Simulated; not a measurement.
# Cu3NbS4, r2SCAN +U: a self-consistent calculation at fixed positions

Program: an electronic-structure code (development build), plane waves with its own PAW datasets. The cell is strained, with displaced atoms. It was generated, and needn't be a real material.

## Input

Lengths are in Å, energies in eV and positions fractional. Keys for the starting density, mixing and convergence are left out.

```yaml
crystal:
  lattice:
    - [5.631642, 0.081461, 0.092567]
    - [0.081461, 5.432131, -0.049893]
    - [0.092567, -0.049893, 5.462161]
  atoms:
    - { symbol: Cu, position: [0.498072, 0.996127, 0.007656] }
    - { symbol: Cu, position: [0.036887, 0.522255, 0.981261] }
    - { symbol: Cu, position: [0.008237, 0.002749, 0.508686] }
    - { symbol: Nb, position: [0.023808, 0.000261, 0.979896] }
    - { symbol: S, position: [0.255821, 0.245884, 0.242186] }
    - { symbol: S, position: [0.23067, 0.759109, 0.744716] }
    - { symbol: S, position: [0.762597, 0.775914, 0.239094] }
    - { symbol: S, position: [0.7522, 0.248709, 0.786791] }
kpoints:
  mp_grid: { grid: [3, 4, 4], shift: [0.0, 0.5, 0.0] }
magnetization:
  spin_polarized: true
scf:
  occupations: { method: fermi_dirac }
hamiltonian:
  pseudopotentials: { kind: paw }
  xc: r2scan
  hubbard:
    projectors: all-electron-ortho-atomic
    sites:
      - { species: Cu, l: d, u_eff: 4.59 }
      - { species: Nb, l: d, u_eff: 0.59 }
basis:
  ecutwfc: 500
```

## Result

- Free energy: -28083.1472 eV per cell, -3510.3934 eV per atom (its zero depends on the PAW datasets)
- Energy extrapolated to zero smearing: -28083.1472 eV per cell
- Valence electrons: 94
- k-points at the start of the run: 24
- Spin: collinear, with every site's spin moment under 0.01 μB

Electrons near each atom are the smooth valence density's integral over a sphere (radii in Å: Cu 1.40, Nb 1.40, S 1.32). The spheres may overlap, only waves up to 11 Å⁻¹ are summed, and the values aren't ionic charges.

| Atom | Electrons |
|---|---|
| Cu 1 | 18.81 |
| Cu 2 | 18.86 |
| Cu 3 | 18.78 |
| Nb 4 | 11.89 |
| S 5 | 5.43 |
| S 6 | 5.78 |
| S 7 | 5.41 |
| S 8 | 5.45 |

Long-wave Fourier components of the smooth valence density, as the integral over the cell of the density times exp(-iG·r), in electrons:

| h k l | d, Å | Re | Im |
|---|---|---|---|
| 1 0 0 | 5.627 | 28.1 | -6.59 |
| 0 0 1 | 5.459 | 28.9 | 3.29 |
| 0 1 0 | 5.430 | 28.9 | 2.42 |
| 1 0 1 | 3.986 | -7.42 | 1.67 |
| 1 1 0 | 3.967 | -6.41 | 4.03 |
| 0 1 -1 | 3.887 | -6.89 | 3.12 |
| 1 0 -1 | 3.854 | -8.84 | -8.18 |
| 1 -1 0 | 3.850 | -7.54 | -0.68 |
| 0 1 1 | 3.814 | -7.67 | 0.90 |
| 1 1 1 | 3.224 | -36.5 | 17.3 |
| 1 -1 1 | 3.202 | -37.4 | -9.71 |
| 1 1 -1 | 3.194 | -36.5 | -7.32 |
| 1 -1 -1 | 3.094 | -38.1 | 11.2 |
| 2 0 0 | 2.814 | 37.8 | -9.26 |

This state isn't known to be the ground state.
